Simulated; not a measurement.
# BaSnAg2S4, PBE: a self-consistent calculation at fixed positions

Program: an electronic-structure code (development build), plane waves with its own PAW datasets. The cell is strained, with displaced atoms. It was generated, and needn't be a real material.

## Input

Lengths are in Å, energies in eV and positions fractional. Keys for the starting density, mixing and convergence are left out.

```yaml
crystal:
  lattice:
    - [-3.529503, 4.157954, 3.465396]
    - [3.538854, -4.099871, 3.406334]
    - [3.605882, 4.166935, -3.39661]
  atoms:
    - { symbol: Ba, position: [0.00399, 0.00623, 0.007978] }
    - { symbol: Sn, position: [0.494149, 0.985054, 0.491478] }
    - { symbol: Ag, position: [0.205575, 0.491925, 0.715821] }
    - { symbol: Ag, position: [0.792797, 0.498918, 0.298158] }
    - { symbol: S, position: [0.548625, 0.399244, 0.525534] }
    - { symbol: S, position: [0.8653, 0.995837, 0.4662] }
    - { symbol: S, position: [0.462977, 0.995973, 0.849661] }
    - { symbol: S, position: [0.127055, 0.591432, 0.139023] }
kpoints:
  mp_grid: { grid: [4, 4, 4], shift: [0.0, 0.0, 0.0] }
magnetization:
  spin_polarized: false
scf:
  occupations: { method: fermi_dirac }
  lower_state_search: "off"
hamiltonian:
  pseudopotentials: { kind: paw }
  xc: pbe
basis:
  ecutwfc: 420
```

## Result

- Free energy: -30769.1925 eV per cell, -3846.1491 eV per atom (its zero depends on the PAW datasets)
- Energy extrapolated to zero smearing: -30769.1913 eV per cell
- Valence electrons: 86
- k-points at the start of the run: 36
- Spin: not polarised

Electrons near each atom are the smooth valence density's integral over a sphere (radii in Å: Ba 1.40, Sn 1.40, Ag 1.40, S 1.32). The spheres may overlap, only waves up to 11 Å⁻¹ are summed, and the values aren't ionic charges.

| Atom | Electrons |
|---|---|
| Ba 1 | 7.31 |
| Sn 2 | 12.43 |
| Ag 3 | 17.96 |
| Ag 4 | 18.06 |
| S 5 | 5.37 |
| S 6 | 5.36 |
| S 7 | 5.36 |
| S 8 | 5.37 |

Long-wave Fourier components of the smooth valence density, as the integral over the cell of the density times exp(-iG·r), in electrons:

| h k l | d, Å | Re | Im |
|---|---|---|---|
| 0 0 1 | 5.471 | -16.6 | -0.60 |
| 1 -1 0 | 5.372 | -16.1 | 0.66 |
| 1 0 0 | 5.343 | 1.67 | -0.05 |
| 0 1 -1 | 5.256 | 0.16 | -0.71 |
| 0 1 0 | 4.958 | -13.4 | -0.16 |
| 1 0 -1 | 4.946 | -13.0 | -1.64 |
| 1 -1 1 | 4.162 | -18.1 | 1.57 |
| 1 -1 -1 | 3.572 | 31.3 | 0.53 |
| 1 1 -1 | 3.436 | 29.9 | 2.88 |
| 1 0 1 | 3.227 | 35.0 | -10.1 |
| 0 1 -2 | 3.186 | 34.2 | -6.21 |
| 2 -1 0 | 3.183 | 34.9 | 8.79 |
| 1 -2 1 | 3.149 | 34.3 | -12.3 |
| 0 1 1 | 2.989 | 3.34 | 3.85 |

This state isn't known to be the ground state.
